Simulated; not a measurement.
# Li2Hg2, PBE: a self-consistent calculation at fixed positions

Program: an electronic-structure code (development build), plane waves with its own PAW datasets. The cell is a known structure type with other elements put in, at an estimated volume, with no exact symmetry. It was generated, and needn't be a real material.

## Input

Lengths are in Å, energies in eV and positions fractional. Keys for the starting density, mixing and convergence are left out.

```yaml
crystal:
  lattice:
    - [3.21373048, -0.08193943, -3.316319]
    - [0.03324828, 3.32315047, 0.11518771]
    - [3.23052438, 0.14843599, 3.33311391]
  atoms:
    - { symbol: Li, position: [0.014691, 0.03982, 0.012452] }
    - { symbol: Li, position: [0.521159, 0.982218, 0.525094] }
    - { symbol: Hg, position: [0.004771, 0.507232, 0.474823] }
    - { symbol: Hg, position: [0.487619, 0.422962, 0.963548] }
kpoints:
  mp_grid: { grid: [4, 5, 4], shift: [0.0, 0.0, 0.0] }
magnetization:
  spin_polarized: false
scf:
  occupations: { method: fermi_dirac, width: 0.0328 }
  lower_state_search: "off"
hamiltonian:
  pseudopotentials: { kind: paw }
  xc: pbe
basis:
  ecutwfc: 420
```

## Result

- Free energy: -28037.4804 eV per cell, -7009.3701 eV per atom (its zero depends on the PAW datasets)
- Energy extrapolated to zero smearing: -28037.4760 eV per cell
- Valence electrons: 46
- k-points at the start of the run: 42
- Spin: not polarised

Electrons near each atom are the smooth valence density's integral over a sphere (radii in Å: Li 1.40, Hg 1.40). The spheres may overlap, only waves up to 11 Å⁻¹ are summed, and the values aren't ionic charges.

| Atom | Electrons |
|---|---|
| Li 1 | 2.87 |
| Li 2 | 2.83 |
| Hg 3 | 18.60 |
| Hg 4 | 18.62 |

Long-wave Fourier components of the smooth valence density, as its integral over the cell times exp(-iG·r), in electrons:

| h k l | d, Å | Re | Im |
|---|---|---|---|
| 0 0 1 | 4.633 | -0.19 | 1.31 |
| 1 0 0 | 4.614 | 0.06 | -1.65 |
| 1 0 -1 | 3.319 | -22.7 | 4.60 |
| 0 1 0 | 3.317 | -21.6 | -5.96 |
| 1 0 1 | 3.222 | -22.0 | -6.61 |
| 0 1 1 | 2.780 | 2.70 | -6.82 |
| 1 -1 0 | 2.737 | -0.91 | -4.04 |
| 1 1 0 | 2.651 | -1.80 | 6.23 |
| 0 1 -1 | 2.620 | 0.17 | -5.77 |
| 1 -1 -1 | 2.432 | 21.3 | -7.19 |
| 1 1 1 | 2.334 | 19.3 | 6.71 |
| 0 0 2 | 2.316 | 20.7 | 6.44 |
| 2 0 0 | 2.307 | 21.9 | 0.20 |
| 1 -1 1 | 2.288 | 21.5 | -0.53 |

This state isn't known to be the ground state.
